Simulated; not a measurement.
# Br12Be6, r2SCAN: a self-consistent calculation at fixed positions

Program: an electronic-structure code (development build), plane waves with its own PAW datasets. The cell is a slab in vacuum. It was generated, and needn't be a real material.

## Input

Lengths are in Å, energies in eV and positions fractional. Keys for the starting density, mixing and convergence are left out.

```yaml
crystal:
  lattice:
    - [6.72398, 0.0, 0.0]
    - [-2.435489, 5.175882, 0.0]
    - [0.0, 0.0, 29.83251395]
  atoms:
    - { symbol: Br, position: [0.366769, 0.136687, 0.2980904] }
    - { symbol: Br, position: [0.831548, 0.405586, 0.47152352] }
    - { symbol: Br, position: [0.229526, 0.593992, 0.63534993] }
    - { symbol: Br, position: [0.860225, 0.928508, 0.27520482] }
    - { symbol: Br, position: [0.232577, 0.129308, 0.42728404] }
    - { symbol: Br, position: [0.68805, 0.356047, 0.59641975] }
    - { symbol: Br, position: [0.996626, 0.501944, 0.33467967] }
    - { symbol: Br, position: [0.425348, 0.724217, 0.50765583] }
    - { symbol: Br, position: [0.84552, 0.870006, 0.66503164] }
    - { symbol: Br, position: [0.611998, 0.818268, 0.3926565] }
    - { symbol: Br, position: [0.067328, 0.042882, 0.5528945] }
    - { symbol: Br, position: [0.489966, 0.172436, 0.72479518] }
    - { symbol: Be, position: [0.065323, 0.287676, 0.28112889] }
    - { symbol: Be, position: [0.541089, 0.500695, 0.4512264] }
    - { symbol: Be, position: [0.96428, 0.71599, 0.61234991] }
    - { symbol: Be, position: [0.091193, 0.806956, 0.28218268] }
    - { symbol: Be, position: [0.527068, 0.995954, 0.44413262] }
    - { symbol: Be, position: [0.001795, 0.221665, 0.62158642] }
kpoints:
  mp_grid: { grid: [3, 4, 1], shift: [0.5, 0.5, 0.0] }
magnetization:
  spin_polarized: false
scf:
  occupations: { method: fermi_dirac }
hamiltonian:
  pseudopotentials: { kind: paw }
  xc: r2scan
basis:
  ecutwfc: 500
efield:
  axis: 3
  dipole_correction: true
```

## Result

- Free energy: -34086.8252 eV per cell, -1893.7125 eV per atom (its zero depends on the PAW datasets)
- Energy extrapolated to zero smearing: -34086.6381 eV per cell
- Valence electrons: 96
- k-points at the start of the run: 6
- Spin: not polarised

Electrons near each atom are the smooth valence density's integral over a sphere (radii in Å: Br 1.40, Be 1.31). The spheres may overlap, only waves up to 11 Å⁻¹ are summed, and the values aren't ionic charges.

| Atom | Electrons |
|---|---|
| Br 1 | 6.16 |
| Br 2 | 6.05 |
| Br 3 | 6.19 |
| Br 4 | 6.37 |
| Br 5 | 6.08 |
| Br 6 | 6.13 |
| Br 7 | 6.14 |
| Br 8 | 6.06 |
| Br 9 | 6.17 |
| Br 10 | 6.19 |
| Br 11 | 6.08 |
| Br 12 | 5.80 |
| Be 13 | 2.02 |
| Be 14 | 1.52 |
| Be 15 | 2.00 |
| Be 16 | 2.33 |
| Be 17 | 1.77 |
| Be 18 | 1.80 |

Long-wave Fourier components of the smooth valence density, as its integral over the cell times exp(-iG·r), in electrons:

| h k l | d, Å | Re | Im |
|---|---|---|---|
| 0 0 1 | 29.832 | -61.0 | -5.88 |
| 0 0 2 | 14.916 | 0.49 | 0.30 |
| 0 0 3 | 9.944 | 18.8 | 7.48 |
| 0 0 4 | 7.458 | 0.03 | -2.69 |
| 1 0 0 | 6.084 | 3.13 | 1.76 |
| 0 0 5 | 5.966 | -9.65 | -10.3 |
| 1 0 1 | 5.961 | -3.34 | -5.45 |
| 1 0 -1 | 5.961 | 0.40 | 3.79 |
| 1 0 2 | 5.633 | -0.42 | -4.93 |
| 1 0 -2 | 5.633 | -4.91 | 3.63 |
| 1 0 3 | 5.190 | 6.24 | 15.4 |
| 1 0 -3 | 5.190 | 6.23 | -13.1 |
| 1 -1 0 | 5.178 | 1.76 | -4.26 |
| 0 1 0 | 5.176 | 7.06 | -1.95 |

This state isn't known to be the ground state.
